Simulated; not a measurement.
# ClLuO4Bi2, PBE: a self-consistent calculation at fixed positions

Program: an electronic-structure code (development build), plane waves with its own PAW datasets. The cell is strained, with displaced atoms. It was generated, and needn't be a real material.

## Input

Lengths are in Å, energies in eV and positions fractional. Keys for the starting density, mixing and convergence are left out.

```yaml
crystal:
  lattice:
    - [3.939987, -0.026252, -0.045256]
    - [-0.026252, 3.759085, -0.125226]
    - [-0.104831, -0.290071, 9.2544]
  atoms:
    - { symbol: Cl, position: [0.961504, 0.05333, 0.484188] }
    - { symbol: Lu, position: [0.977639, 0.987527, 0.975883] }
    - { symbol: O, position: [0.480878, 0.982594, 0.84231] }
    - { symbol: O, position: [0.00147, 0.54941, 0.851268] }
    - { symbol: O, position: [0.473175, 0.978182, 0.16175] }
    - { symbol: O, position: [0.031035, 0.494391, 0.145482] }
    - { symbol: Bi, position: [0.490375, 0.491546, 0.709537] }
    - { symbol: Bi, position: [0.433107, 0.429545, 0.30344] }
kpoints:
  mp_grid: { grid: [5, 5, 2], shift: [0.5, 0.0, 0.0] }
magnetization:
  spin_polarized: false
scf:
  occupations: { method: fermi_dirac }
  lower_state_search: "off"
hamiltonian:
  pseudopotentials: { kind: paw }
  xc: pbe
basis:
  ecutwfc: 420
```

## Result

- Free energy: -42878.3647 eV per cell, -5359.7956 eV per atom (its zero depends on the PAW datasets)
- Energy extrapolated to zero smearing: -42878.3577 eV per cell
- Valence electrons: 86
- k-points at the start of the run: 26
- Spin: not polarised

Electrons near each atom are the smooth valence density's integral over a sphere (radii in Å: Cl 1.28, Lu 1.40, O 0.95, Bi 1.40). The spheres may overlap, only waves up to 11 Å⁻¹ are summed, and the values aren't ionic charges.

| Atom | Electrons |
|---|---|
| Cl 1 | 6.20 |
| Lu 2 | 23.07 |
| O 3 | 5.70 |
| O 4 | 5.74 |
| O 5 | 5.61 |
| O 6 | 5.61 |
| Bi 7 | 12.66 |
| Bi 8 | 12.76 |

Long-wave Fourier components of the smooth valence density, as its integral over the cell times exp(-iG·r), in electrons:

| h k l | d, Å | Re | Im |
|---|---|---|---|
| 0 0 1 | 9.238 | 22.4 | 3.09 |
| 0 0 2 | 4.619 | -0.65 | 8.65 |
| 1 0 0 | 3.939 | 5.22 | -3.26 |
| 0 1 0 | 3.753 | 5.44 | -1.97 |
| 1 0 -1 | 3.654 | 24.5 | -0.08 |
| 1 0 1 | 3.593 | 15.9 | 3.21 |
| 0 1 -1 | 3.558 | 23.8 | 4.23 |
| 0 1 1 | 3.401 | 14.0 | 7.04 |
| 0 0 3 | 3.079 | 6.73 | 5.10 |
| 1 0 -2 | 3.033 | 33.7 | 1.80 |
| 0 1 -2 | 3.010 | 30.4 | -3.31 |
| 1 0 2 | 2.963 | 32.8 | 11.6 |
| 0 1 2 | 2.825 | 29.1 | 7.42 |
| 1 -1 0 | 2.737 | 16.4 | 2.11 |

This state isn't known to be the ground state.
